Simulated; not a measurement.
# O8Na2BaP2, r2SCAN: a self-consistent calculation at fixed positions

Program: an electronic-structure code (development build), plane waves with its own PAW datasets. The cell is a known structure type with other elements put in, then strained and with its atoms displaced. It was generated, and needn't be a real material.

## Input

Lengths are in Å, energies in eV and positions fractional. Keys for the starting density, mixing and convergence are left out.

```yaml
crystal:
  lattice:
    - [2.590361, 4.324556, -0.031277]
    - [-2.4992, 4.271925, -0.076933]
    - [0.0434, -2.966465, 8.108359]
  atoms:
    - { symbol: O, position: [0.597023, 0.193882, 0.665458] }
    - { symbol: O, position: [0.836378, 0.523483, 0.638753] }
    - { symbol: O, position: [0.245271, 0.847397, 0.66334] }
    - { symbol: O, position: [0.498016, 0.722603, 0.363253] }
    - { symbol: O, position: [0.12794, 0.509637, 0.359296] }
    - { symbol: O, position: [0.738631, 0.095219, 0.327749] }
    - { symbol: Na, position: [0.217284, 0.175846, 0.50577] }
    - { symbol: Na, position: [0.821176, 0.796294, 0.504657] }
    - { symbol: Ba, position: [0.016093, 0.031446, 0.004743] }
    - { symbol: P, position: [0.600387, 0.58987, 0.744269] }
    - { symbol: P, position: [0.426394, 0.431797, 0.302643] }
    - { symbol: O, position: [0.628818, 0.65872, 0.918039] }
    - { symbol: O, position: [0.370562, 0.311637, 0.082166] }
kpoints:
  mp_grid: { grid: [4, 4, 3], shift: [0.0, 0.5, 0.0] }
magnetization:
  spin_polarized: false
scf:
  occupations: { method: fermi_dirac, width: 0.1288 }
  lower_state_search: "off"
hamiltonian:
  pseudopotentials: { kind: paw }
  xc: r2scan
basis:
  ecutwfc: 500
```

## Result

- Free energy: -15012.2643 eV per cell, -1154.7896 eV per atom (its zero depends on the PAW datasets)
- Energy extrapolated to zero smearing: -15012.0031 eV per cell
- Valence electrons: 86
- k-points at the start of the run: 24
- Spin: not polarised

Electrons near each atom are the smooth valence density's integral over a sphere (radii in Å: O 0.95, Na 1.40, Ba 1.40, P 1.39). The spheres may overlap, only waves up to 11 Å⁻¹ are summed, and the values aren't ionic charges.

| Atom | Electrons |
|---|---|
| O 1 | 5.58 |
| O 2 | 5.83 |
| O 3 | 5.64 |
| O 4 | 5.90 |
| O 5 | 5.86 |
| O 6 | 5.65 |
| Na 7 | 8.78 |
| Na 8 | 9.58 |
| Ba 9 | 7.28 |
| P 10 | 8.54 |
| P 11 | 8.10 |
| O 12 | 6.01 |
| O 13 | 5.62 |

Long-wave Fourier components of the smooth valence density, as its integral over the cell times exp(-iG·r), in electrons:

| h k l | d, Å | Re | Im |
|---|---|---|---|
| 0 0 1 | 8.069 | -20.1 | 0.91 |
| 1 0 0 | 4.350 | -5.01 | 2.91 |
| 1 1 -1 | 4.249 | -1.01 | -3.92 |
| 0 1 0 | 4.249 | -0.77 | 2.03 |
| 1 0 -1 | 4.147 | 2.84 | -1.45 |
| 0 1 -1 | 4.121 | 4.38 | -4.85 |
| 0 0 2 | 4.035 | 10.4 | 0.36 |
| 1 1 0 | 4.017 | -4.85 | -0.39 |
| 1 0 1 | 3.574 | -9.36 | -1.11 |
| 1 1 -2 | 3.546 | -15.3 | -3.41 |
| 0 1 1 | 3.479 | -6.28 | -3.03 |
| 0 1 -2 | 3.278 | 16.4 | 3.70 |
| 1 0 -2 | 3.259 | 13.0 | -0.78 |
| 1 1 1 | 3.174 | 21.6 | -0.55 |

This state isn't known to be the ground state.
